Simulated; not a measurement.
# FeP6Bi2, RPBE: a self-consistent calculation at fixed positions

Program: an electronic-structure code (development build), plane waves with its own PAW datasets. The cell is a known structure type with other elements put in, at an estimated volume. It was generated, and needn't be a real material.

## Input

Lengths are in Å, energies in eV and positions fractional. Keys for the starting density, mixing and convergence are left out.

```yaml
crystal:
  lattice:
    - [7.662369, 0.0, 0.0]
    - [-3.831184, 6.635809, 0.0]
    - [0.0, 0.0, 3.881098]
  atoms:
    - { symbol: Fe, position: [0.0, 0.0, 0.5] }
    - { symbol: P, position: [0.235, 0.0, 0.0] }
    - { symbol: P, position: [0.765, 0.765, 0.0] }
    - { symbol: P, position: [0.0, 0.235, 0.0] }
    - { symbol: P, position: [0.601, 0.0, 0.5] }
    - { symbol: P, position: [0.399, 0.399, 0.5] }
    - { symbol: P, position: [0.0, 0.601, 0.5] }
    - { symbol: Bi, position: [0.3333, 0.6667, 0.0] }
    - { symbol: Bi, position: [0.6667, 0.3333, 0.0] }
kpoints:
  mp_grid: { grid: [3, 3, 5], shift: [0.0, 0.0, 0.5] }
magnetization:
  spin_polarized: false
scf:
  occupations: { method: fermi_dirac, width: 0.0379 }
  lower_state_search: "off"
hamiltonian:
  pseudopotentials: { kind: paw }
  xc: rpbe
basis:
  ecutwfc: 420
```

## Result

- Free energy: -33856.6118 eV per cell, -3761.8458 eV per atom (its zero depends on the PAW datasets)
- Energy extrapolated to zero smearing: -33856.5926 eV per cell
- Valence electrons: 76
- k-points at the start of the run: 12
- Spin: not polarised

Electrons near each atom are the smooth valence density's integral over a sphere (radii in Å: Fe 1.40, P 1.39, Bi 1.40). The spheres may overlap, only waves up to 11 Å⁻¹ are summed, and the values aren't ionic charges.

| Atom | Electrons |
|---|---|
| Fe 1 | 15.27 |
| P 2 | 4.05 |
| P 3 | 4.05 |
| P 4 | 4.05 |
| P 5 | 4.04 |
| P 6 | 4.04 |
| P 7 | 4.04 |
| Bi 8 | 12.68 |
| Bi 9 | 12.68 |

Long-wave Fourier components of the smooth valence density, as its integral over the cell times exp(-iG·r), in electrons:

| h k l | d, Å | Re | Im |
|---|---|---|---|
| 0 1 0 | 6.636 | 4.29 | 0.00 |
| 1 0 0 | 6.636 | 4.29 | 0.00 |
| 1 -1 0 | 6.636 | 4.27 | 0.00 |
| 0 0 1 | 3.881 | 6.76 | 0.00 |
| 1 1 0 | 3.831 | 26.8 | 0.95 |
| 1 -2 0 | 3.831 | 26.8 | 0.95 |
| 2 -1 0 | 3.831 | 26.8 | -0.95 |
| 0 1 1 | 3.350 | -17.0 | 0.00 |
| 0 1 -1 | 3.350 | -17.0 | 0.00 |
| 1 0 1 | 3.350 | -17.0 | 0.00 |
| 1 0 -1 | 3.350 | -17.0 | 0.00 |
| 1 -1 1 | 3.350 | -17.0 | 0.00 |
| 1 -1 -1 | 3.350 | -17.0 | 0.00 |
| 0 2 0 | 3.318 | 4.70 | 0.00 |

This state isn't known to be the ground state.
